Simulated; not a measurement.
# H4Ca2O8, r2SCAN: a self-consistent calculation at fixed positions

Program: an electronic-structure code (development build), plane waves with its own PAW datasets. The cell is a known structure type with other elements put in, at an estimated volume. It was generated, and needn't be a real material.

## Input

Lengths are in Å, energies in eV and positions fractional. Keys for the starting density, mixing and convergence are left out.

```yaml
crystal:
  lattice:
    - [0.0, 0.0, 2.951272]
    - [0.0, -9.388358, 0.0]
    - [4.577013, 0.0, 1.475636]
  atoms:
    - { symbol: H, position: [0.874, 0.935, 0.252] }
    - { symbol: H, position: [0.126, 0.065, 0.748] }
    - { symbol: H, position: [0.874, 0.565, 0.252] }
    - { symbol: H, position: [0.126, 0.435, 0.748] }
    - { symbol: Ca, position: [0.616, 0.75, 0.768] }
    - { symbol: Ca, position: [0.384, 0.25, 0.232] }
    - { symbol: O, position: [0.5, 0.0, 0.0] }
    - { symbol: O, position: [0.5, 0.5, 0.0] }
    - { symbol: O, position: [0.94, 0.75, 0.12] }
    - { symbol: O, position: [0.06, 0.25, 0.88] }
    - { symbol: O, position: [0.764, 0.1, 0.472] }
    - { symbol: O, position: [0.236, 0.9, 0.528] }
    - { symbol: O, position: [0.764, 0.4, 0.472] }
    - { symbol: O, position: [0.236, 0.6, 0.528] }
kpoints:
  mp_grid: { grid: [6, 2, 4], shift: [0.5, 0.0, 0.5] }
magnetization:
  spin_polarized: false
scf:
  occupations: { method: fermi_dirac }
  lower_state_search: "off"
hamiltonian:
  pseudopotentials: { kind: paw }
  xc: r2scan
basis:
  ecutwfc: 500
```

## Result

- Free energy: -8229.2175 eV per cell, -587.8013 eV per atom (its zero depends on the PAW datasets)
- Energy extrapolated to zero smearing: -8228.9142 eV per cell
- Valence electrons: 72
- k-points at the start of the run: 24
- Spin: not polarised

Electrons near each atom are the smooth valence density's integral over a sphere (radii in Å: H 0.66, Ca 1.40, O 0.95). The spheres may overlap, only waves up to 11 Å⁻¹ are summed, and the values aren't ionic charges.

| Atom | Electrons |
|---|---|
| H 1 | 0.32 |
| H 2 | 0.32 |
| H 3 | 0.32 |
| H 4 | 0.32 |
| Ca 5 | 8.84 |
| Ca 6 | 8.84 |
| O 7 | 5.28 |
| O 8 | 5.28 |
| O 9 | 5.44 |
| O 10 | 5.44 |
| O 11 | 5.35 |
| O 12 | 5.35 |
| O 13 | 5.35 |
| O 14 | 5.35 |

Long-wave Fourier components of the smooth valence density, as its integral over the cell times exp(-iG·r), in electrons:

| h k l | d, Å | Re | Im |
|---|---|---|---|
| 0 2 0 | 4.694 | -6.80 | 0.00 |
| 0 0 1 | 4.577 | -0.79 | 0.00 |
| 0 1 1 | 4.114 | -8.04 | 0.00 |
| 0 1 -1 | 4.114 | 8.04 | 0.00 |
| 0 2 1 | 3.277 | -4.60 | 0.00 |
| 0 2 -1 | 3.277 | -4.60 | 0.00 |
| 1 0 0 | 2.809 | -5.87 | 0.00 |
| 1 0 1 | 2.809 | -5.87 | 0.00 |
| 1 1 0 | 2.691 | -0.81 | 0.00 |
| 1 1 1 | 2.691 | 0.81 | 0.00 |
| 1 -1 0 | 2.691 | 0.81 | 0.00 |
| 1 -1 1 | 2.691 | -0.81 | 0.00 |
| 0 3 1 | 2.583 | 3.07 | 0.00 |
| 0 3 -1 | 2.583 | -3.07 | 0.00 |

This state isn't known to be the ground state.
